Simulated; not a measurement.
# CdBiSe2, r2SCAN: a self-consistent calculation at fixed positions

Program: an electronic-structure code (development build), plane waves with its own PAW datasets. The cell is a known structure type with other elements put in, at an estimated volume. It was generated, and needn't be a real material.

## Input

Lengths are in Å, energies in eV and positions fractional. Keys for the starting density, mixing and convergence are left out.

```yaml
crystal:
  lattice:
    - [1.925341, 3.334786, 0.0]
    - [-1.925341, 3.334786, 0.0]
    - [0.0, 0.0, 7.194279]
  atoms:
    - { symbol: Cd, position: [0.0, 0.0, 0.0] }
    - { symbol: Bi, position: [0.0, 0.0, 0.5] }
    - { symbol: Se, position: [0.3333, 0.3334, 0.245] }
    - { symbol: Se, position: [0.6667, 0.6666, 0.755] }
kpoints:
  mp_grid: { grid: [5, 5, 3], shift: [0.0, 0.0, 0.0] }
magnetization:
  spin_polarized: false
scf:
  occupations: { method: fermi_dirac }
  lower_state_search: "off"
hamiltonian:
  pseudopotentials: { kind: paw }
  xc: r2scan
basis:
  ecutwfc: 500
```

## Result

- Free energy: -31636.3817 eV per cell, -7909.0954 eV per atom (its zero depends on the PAW datasets)
- Energy extrapolated to zero smearing: -31636.3424 eV per cell
- Valence electrons: 67
- k-points at the start of the run: 24
- Spin: not polarised

Electrons near each atom are the smooth valence density's integral over a sphere (radii in Å: Cd 1.40, Bi 1.40, Se 1.40). The spheres may overlap, only waves up to 11 Å⁻¹ are summed, and the values aren't ionic charges.

| Atom | Electrons |
|---|---|
| Cd 1 | 18.67 |
| Bi 2 | 12.74 |
| Se 3 | 15.12 |
| Se 4 | 15.12 |

Long-wave Fourier components of the smooth valence density, as its integral over the cell times exp(-iG·r), in electrons:

| h k l | d, Å | Re | Im |
|---|---|---|---|
| 0 0 1 | 7.194 | 6.28 | 0.00 |
| 0 0 2 | 3.597 | 0.05 | 0.00 |
| 0 1 0 | 3.335 | 11.4 | 0.00 |
| 1 1 0 | 3.335 | 11.4 | 0.00 |
| 1 0 0 | 3.335 | 11.4 | 0.00 |
| 0 1 1 | 3.026 | -13.7 | 0.00 |
| 0 1 -1 | 3.026 | 24.3 | 0.00 |
| 1 0 1 | 3.026 | -13.7 | 0.00 |
| 1 0 -1 | 3.026 | 24.3 | 0.00 |
| 1 1 1 | 3.026 | 24.3 | 0.00 |
| 1 1 -1 | 3.026 | -13.7 | 0.00 |
| 0 1 2 | 2.446 | 26.0 | 0.00 |
| 0 1 -2 | 2.446 | 28.0 | 0.00 |
| 1 0 2 | 2.446 | 26.0 | 0.00 |

This state isn't known to be the ground state.
